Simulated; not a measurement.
# O4AsSi3Au2Er, PBE: a self-consistent calculation at fixed positions

Program: an electronic-structure code (development build), plane waves with its own PAW datasets. The cell is a stack of two films. It was generated, and needn't be a real material.

## Input

Lengths are in Å, energies in eV and positions fractional. Keys for the starting density, mixing and convergence are left out.

```yaml
crystal:
  lattice:
    - [4.481229, -0.010964, -0.000133]
    - [-0.010964, 4.494322, -0.001957]
    - [-0.000282, -0.004135, 9.495668]
  atoms:
    - { symbol: O, position: [0.35742, 0.572649, 0.142014] }
    - { symbol: O, position: [0.883299, 0.750919, 0.356216] }
    - { symbol: O, position: [0.813047, 0.305624, 0.137898] }
    - { symbol: O, position: [0.213782, 0.173887, 0.371625] }
    - { symbol: As, position: [0.0563, 0.474395, 0.26293] }
    - { symbol: Si, position: [0.593416, 0.420897, 0.038496] }
    - { symbol: Au, position: [0.915936, 0.959402, 0.664971] }
    - { symbol: Au, position: [0.409052, 0.478548, 0.662264] }
    - { symbol: Er, position: [0.41277, 0.97941, 0.908713] }
    - { symbol: Si, position: [0.434382, 0.000504, 0.540742] }
    - { symbol: Si, position: [0.923334, 0.549356, 0.787169] }
kpoints:
  mp_grid: { grid: [4, 4, 2], shift: [0.5, 0.0, 0.0] }
magnetization:
  spin_polarized: false
scf:
  occupations: { method: fermi_dirac }
  lower_state_search: "off"
hamiltonian:
  pseudopotentials: { kind: paw }
  xc: pbe
basis:
  ecutwfc: 420
```

## Result

- Free energy: -47412.6935 eV per cell, -4310.2449 eV per atom (its zero depends on the PAW datasets)
- Energy extrapolated to zero smearing: -47412.3933 eV per cell
- Valence electrons: 111
- k-points at the start of the run: 16
- Spin: not polarised

Electrons near each atom are the smooth valence density's integral over a sphere (radii in Å: O 0.95, As 1.40, Si 1.40, Au 1.40, Er 1.40). The spheres may overlap, only waves up to 11 Å⁻¹ are summed, and the values aren't ionic charges.

| Atom | Electrons |
|---|---|
| O 1 | 5.87 |
| O 2 | 5.60 |
| O 3 | 6.01 |
| O 4 | 5.60 |
| As 5 | 15.56 |
| Si 6 | 6.38 |
| Au 7 | 18.09 |
| Au 8 | 17.99 |
| Er 9 | 20.12 |
| Si 10 | 3.33 |
| Si 11 | 3.65 |

Long-wave Fourier components of the smooth valence density, as its integral over the cell times exp(-iG·r), in electrons:

| h k l | d, Å | Re | Im |
|---|---|---|---|
| 0 0 1 | 9.496 | -1.74 | 13.7 |
| 0 0 2 | 4.748 | -20.7 | -9.59 |
| 0 1 0 | 4.494 | -0.66 | -0.23 |
| 1 0 0 | 4.481 | -1.59 | -13.3 |
| 0 1 -1 | 4.064 | 12.3 | -23.9 |
| 0 1 1 | 4.061 | -0.54 | 21.1 |
| 1 0 -1 | 4.053 | -17.0 | 16.6 |
| 1 0 1 | 4.053 | -16.2 | -22.4 |
| 0 1 -2 | 3.265 | 21.4 | -19.8 |
| 0 1 2 | 3.263 | 14.5 | 19.7 |
| 1 0 -2 | 3.259 | -28.1 | 2.83 |
| 1 0 2 | 3.259 | -9.55 | -3.81 |
| 1 -1 0 | 3.181 | 2.98 | 5.00 |
| 1 1 0 | 3.166 | -3.79 | 7.83 |

This state isn't known to be the ground state.
